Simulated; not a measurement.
# Tl3Pd3Gd3, a composed functional: a self-consistent calculation at fixed positions

Program: an electronic-structure code (development build), plane waves with its own PAW datasets. The cell is strained, with displaced atoms. It was generated, and needn't be a real material.

## Input

Lengths are in Å, energies in eV and positions fractional. Keys for the starting density, mixing and convergence are left out.

```yaml
crystal:
  lattice:
    - [3.905189, 6.693308, -0.058666]
    - [-3.987703, 6.740947, -0.134697]
    - [0.037271, -0.054727, 3.880049]
  atoms:
    - { symbol: Tl, position: [0.291865, 0.721992, 0.054625] }
    - { symbol: Tl, position: [0.75993, 0.030211, 0.976464] }
    - { symbol: Tl, position: [0.993815, 0.257436, 0.941486] }
    - { symbol: Pd, position: [0.984524, 0.010036, 0.522988] }
    - { symbol: Pd, position: [0.347801, 0.372577, 0.063109] }
    - { symbol: Pd, position: [0.727748, 0.650508, 0.977187] }
    - { symbol: Gd, position: [0.588098, 0.385618, 0.492441] }
    - { symbol: Gd, position: [0.39856, 0.002834, 0.538639] }
    - { symbol: Gd, position: [0.988742, 0.596341, 0.468046] }
kpoints:
  mp_grid: { grid: [3, 3, 5], shift: [0.0, 0.5, 0.0] }
magnetization:
  spin_polarized: false
scf:
  occupations: { method: fermi_dirac }
  lower_state_search: "off"
hamiltonian:
  pseudopotentials: { kind: paw }
  xc:
    exchange: { pbe: { weight: 1.0, kappa: 0.581, mu: 0.1351 } }
    correlation: lyp
basis:
  ecutwfc: 420
```

## Result

- Free energy: -82187.1635 eV per cell, -9131.9071 eV per atom (its zero depends on the PAW datasets)
- Energy extrapolated to zero smearing: -82185.8627 eV per cell
- Valence electrons: 147
- k-points at the start of the run: 23
- Spin: not polarised

Electrons near each atom are the smooth valence density's integral over a sphere (radii in Å: Tl 1.40, Pd 1.40, Gd 1.40). The spheres may overlap, only waves up to 11 Å⁻¹ are summed, and the values aren't ionic charges.

| Atom | Electrons |
|---|---|
| Tl 1 | 11.47 |
| Tl 2 | 11.58 |
| Tl 3 | 11.52 |
| Pd 4 | 17.56 |
| Pd 5 | 17.47 |
| Pd 6 | 17.36 |
| Gd 7 | 16.03 |
| Gd 8 | 15.81 |
| Gd 9 | 15.96 |

Long-wave Fourier components of the smooth valence density, as its integral over the cell times exp(-iG·r), in electrons:

| h k l | d, Å | Re | Im |
|---|---|---|---|
| 0 1 0 | 6.839 | -5.21 | -3.51 |
| 1 0 0 | 6.769 | 3.27 | 5.29 |
| 1 1 0 | 6.715 | 4.63 | 5.47 |
| 1 -1 0 | 3.946 | 13.5 | -8.84 |
| 1 2 0 | 3.913 | 20.0 | -22.0 |
| 0 0 1 | 3.878 | 0.36 | 0.01 |
| 2 1 0 | 3.874 | 6.78 | -4.23 |
| 0 2 0 | 3.420 | 17.7 | -5.63 |
| 0 1 -1 | 3.419 | -17.2 | -8.37 |
| 1 1 -1 | 3.400 | -17.7 | 2.50 |
| 2 0 0 | 3.385 | 9.25 | 18.8 |
| 1 0 1 | 3.368 | -15.4 | 6.23 |
| 1 0 -1 | 3.362 | -0.05 | -1.55 |
| 2 2 0 | 3.357 | 14.6 | 16.0 |

This state isn't known to be the ground state.
